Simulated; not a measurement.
# Rh4Ti4As4, r2SCAN: a self-consistent calculation at fixed positions

Program: an electronic-structure code (development build), plane waves with its own PAW datasets. The cell is strained, with displaced atoms. It was generated, and needn't be a real material.

## Input

Lengths are in Å, energies in eV and positions fractional. Keys for the starting density, mixing and convergence are left out.

```yaml
crystal:
  lattice:
    - [6.291762, 0.084279, 0.051465]
    - [0.050775, 3.806284, -0.036709]
    - [0.060029, -0.071071, 7.423747]
  atoms:
    - { symbol: Rh, position: [0.848701, 0.246657, 0.054679] }
    - { symbol: Rh, position: [0.643754, 0.748064, 0.561202] }
    - { symbol: Rh, position: [0.361806, 0.241072, 0.435067] }
    - { symbol: Rh, position: [0.149789, 0.746721, 0.93485] }
    - { symbol: Ti, position: [0.970691, 0.245618, 0.684416] }
    - { symbol: Ti, position: [0.537311, 0.752766, 0.182727] }
    - { symbol: Ti, position: [0.462365, 0.25626, 0.814715] }
    - { symbol: Ti, position: [0.030128, 0.764598, 0.314625] }
    - { symbol: As, position: [0.235086, 0.251965, 0.121474] }
    - { symbol: As, position: [0.264489, 0.756929, 0.62717] }
    - { symbol: As, position: [0.737932, 0.253503, 0.38022] }
    - { symbol: As, position: [0.753124, 0.733362, 0.893397] }
kpoints:
  mp_grid: { grid: [3, 5, 3], shift: [0.5, 0.5, 0.5] }
magnetization:
  spin_polarized: false
scf:
  occupations: { method: fermi_dirac }
  lower_state_search: "off"
hamiltonian:
  pseudopotentials: { kind: paw }
  xc: r2scan
basis:
  ecutwfc: 500
```

## Result

- Free energy: -55147.9079 eV per cell, -4595.6590 eV per atom (its zero depends on the PAW datasets)
- Energy extrapolated to zero smearing: -55147.8390 eV per cell
- Valence electrons: 176
- k-points at the start of the run: 23
- Spin: not polarised

Electrons near each atom are the smooth valence density's integral over a sphere (radii in Å: Rh 1.40, Ti 1.40, As 1.40). The spheres may overlap, only waves up to 11 Å⁻¹ are summed, and the values aren't ionic charges.

| Atom | Electrons |
|---|---|
| Rh 1 | 16.76 |
| Rh 2 | 16.68 |
| Rh 3 | 16.68 |
| Rh 4 | 16.71 |
| Ti 5 | 10.83 |
| Ti 6 | 10.91 |
| Ti 7 | 10.90 |
| Ti 8 | 10.85 |
| As 9 | 14.68 |
| As 10 | 14.75 |
| As 11 | 14.76 |
| As 12 | 14.77 |

Long-wave Fourier components of the smooth valence density, as the integral over the cell of the density times exp(-iG·r), in electrons:

| h k l | d, Å | Re | Im |
|---|---|---|---|
| 0 0 1 | 7.422 | 1.42 | 0.15 |
| 1 0 0 | 6.289 | -1.97 | 0.42 |
| 1 0 1 | 4.838 | 21.1 | 0.38 |
| 1 0 -1 | 4.759 | 17.2 | 0.39 |
| 0 1 0 | 3.805 | 0.32 | -0.07 |
| 0 0 2 | 3.711 | 16.4 | 1.07 |
| 0 1 -1 | 3.413 | 16.0 | 2.26 |
| 0 1 1 | 3.359 | -20.0 | -0.77 |
| 1 1 0 | 3.295 | 0.82 | -2.51 |
| 1 0 2 | 3.220 | -12.3 | 4.11 |
| 1 -1 0 | 3.217 | 0.58 | -1.26 |
| 1 0 -2 | 3.173 | 11.1 | 4.60 |
| 2 0 0 | 3.145 | -25.0 | -1.18 |
| 1 1 -1 | 3.021 | -1.96 | -1.70 |

This state isn't known to be the ground state.
